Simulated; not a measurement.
# CaGa2, PBE with spin-orbit coupling: a self-consistent calculation at fixed positions

Program: an electronic-structure code (development build), plane waves with its own PAW datasets. The cell is a known structure type with other elements put in, at an estimated volume. It was generated, and needn't be a real material.

## Input

Lengths are in Å, energies in eV and positions fractional. Keys for the starting density, mixing and convergence are left out.

```yaml
crystal:
  lattice:
    - [3.894337, 0.0, 0.0]
    - [-1.947168, 3.372597, 0.0]
    - [0.0, 0.0, 5.259883]
  atoms:
    - { symbol: Ca, position: [0.0, 0.0, 0.0] }
    - { symbol: Ga, position: [0.3333, 0.6667, 0.4] }
    - { symbol: Ga, position: [0.6667, 0.3333, 0.6] }
kpoints:
  mp_grid: { grid: [5, 5, 4], shift: [0.0, 0.0, 0.0] }
magnetization:
  noncollinear: true
  spin_orbit: true
scf:
  occupations: { method: fermi_dirac }
hamiltonian:
  pseudopotentials: { kind: paw_fr }
  xc: pbe
basis:
  ecutwfc: 420
```

## Result

- Free energy: -9383.9542 eV per cell, -3127.9847 eV per atom (its zero depends on the PAW datasets)
- Energy extrapolated to zero smearing: -9383.9236 eV per cell
- Valence electrons: 36
- k-points at the start of the run: 33
- Spin: spinor wavefunctions, with every site's spin moment under 0.01 μB

Electrons near each atom are the smooth valence density's integral over a sphere (radii in Å: Ca 1.40, Ga 1.40). The spheres may overlap, only waves up to 11 Å⁻¹ are summed, and the values aren't ionic charges.

| Atom | Electrons |
|---|---|
| Ca 1 | 8.48 |
| Ga 2 | 12.15 |
| Ga 3 | 12.15 |

Long-wave Fourier components of the smooth valence density, as its integral over the cell times exp(-iG·r), in electrons:

| h k l | d, Å | Re | Im |
|---|---|---|---|
| 0 0 1 | 5.260 | -10.5 | 0.00 |
| 1 0 0 | 3.373 | -3.55 | 0.00 |
| 0 1 0 | 3.373 | -3.55 | 0.00 |
| 1 -1 0 | 3.373 | -3.56 | 0.00 |
| 1 0 1 | 2.839 | 3.45 | 0.00 |
| 1 0 -1 | 2.839 | 21.4 | 0.00 |
| 0 1 1 | 2.839 | 21.4 | 0.00 |
| 0 1 -1 | 2.839 | 3.45 | 0.00 |
| 1 -1 1 | 2.839 | 21.4 | 0.00 |
| 1 -1 -1 | 2.839 | 3.46 | 0.00 |
| 0 0 2 | 2.630 | 10.1 | 0.00 |
| 1 0 2 | 2.074 | 13.3 | 0.00 |
| 1 0 -2 | 2.074 | -10.0 | 0.00 |
| 0 1 2 | 2.074 | -10.0 | 0.00 |

This state isn't known to be the ground state.
